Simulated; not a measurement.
# BiNa6, PBE: a self-consistent calculation at fixed positions

Program: an electronic-structure code (development build), plane waves with its own PAW datasets. The cell is a crystal's, with a point defect. It was generated, and needn't be a real material.

## Input

Lengths are in Å, energies in eV and positions fractional. Keys for the starting density, mixing and convergence are left out.

```yaml
crystal:
  lattice:
    - [5.393787, 0.003661, 0.008709]
    - [-2.693723, 4.741276, -0.010817]
    - [0.015434, -0.013224, 9.627668]
  atoms:
    - { symbol: Bi, position: [0.551581, 0.298414, 0.771469] }
    - { symbol: Na, position: [0.076542, 0.954775, 0.25147] }
    - { symbol: Na, position: [0.991953, 0.019926, 0.750647] }
    - { symbol: Na, position: [0.276585, 0.624524, 0.577228] }
    - { symbol: Na, position: [0.612165, 0.36672, 0.049687] }
    - { symbol: Na, position: [0.331254, 0.655477, 0.919613] }
    - { symbol: Na, position: [0.690721, 0.301323, 0.413675] }
kpoints:
  mp_grid: { grid: [4, 4, 2], shift: [0.5, 0.0, 0.0] }
magnetization:
  spin_polarized: false
scf:
  occupations: { method: fermi_dirac }
  lower_state_search: "off"
hamiltonian:
  pseudopotentials: { kind: paw }
  xc: pbe
basis:
  ecutwfc: 420
```

## Result

- Free energy: -21315.1377 eV per cell, -3045.0197 eV per atom (its zero depends on the PAW datasets)
- Energy extrapolated to zero smearing: -21315.0894 eV per cell
- Valence electrons: 69
- k-points at the start of the run: 16
- Spin: not polarised

Electrons near each atom are the smooth valence density's integral over a sphere (radii in Å: Bi 1.40, Na 1.40). The spheres may overlap, only waves up to 11 Å⁻¹ are summed, and the values aren't ionic charges.

| Atom | Electrons |
|---|---|
| Bi 1 | 12.99 |
| Na 2 | 8.22 |
| Na 3 | 8.36 |
| Na 4 | 8.21 |
| Na 5 | 8.35 |
| Na 6 | 8.26 |
| Na 7 | 8.23 |

Long-wave Fourier components of the smooth valence density, as its integral over the cell times exp(-iG·r), in electrons:

| h k l | d, Å | Re | Im |
|---|---|---|---|
| 0 0 1 | 9.628 | 2.58 | 15.0 |
| 0 0 2 | 4.814 | -8.44 | 5.84 |
| 0 1 0 | 4.743 | -5.78 | -11.0 |
| 1 0 0 | 4.691 | -10.0 | -1.69 |
| 1 -1 0 | 4.686 | -0.67 | -14.9 |
| 0 1 -1 | 4.259 | -4.61 | 4.78 |
| 0 1 1 | 4.250 | 0.28 | -4.53 |
| 1 -1 1 | 4.220 | -0.68 | -2.88 |
| 1 0 1 | 4.220 | -2.13 | -8.43 |
| 1 0 -1 | 4.215 | -11.0 | 8.36 |
| 1 -1 -1 | 4.207 | 12.5 | -4.98 |
| 0 1 -2 | 3.383 | -24.7 | 4.65 |
| 0 1 2 | 3.374 | -16.3 | 6.61 |
| 1 -1 2 | 3.365 | -16.1 | 6.80 |

This state isn't known to be the ground state.
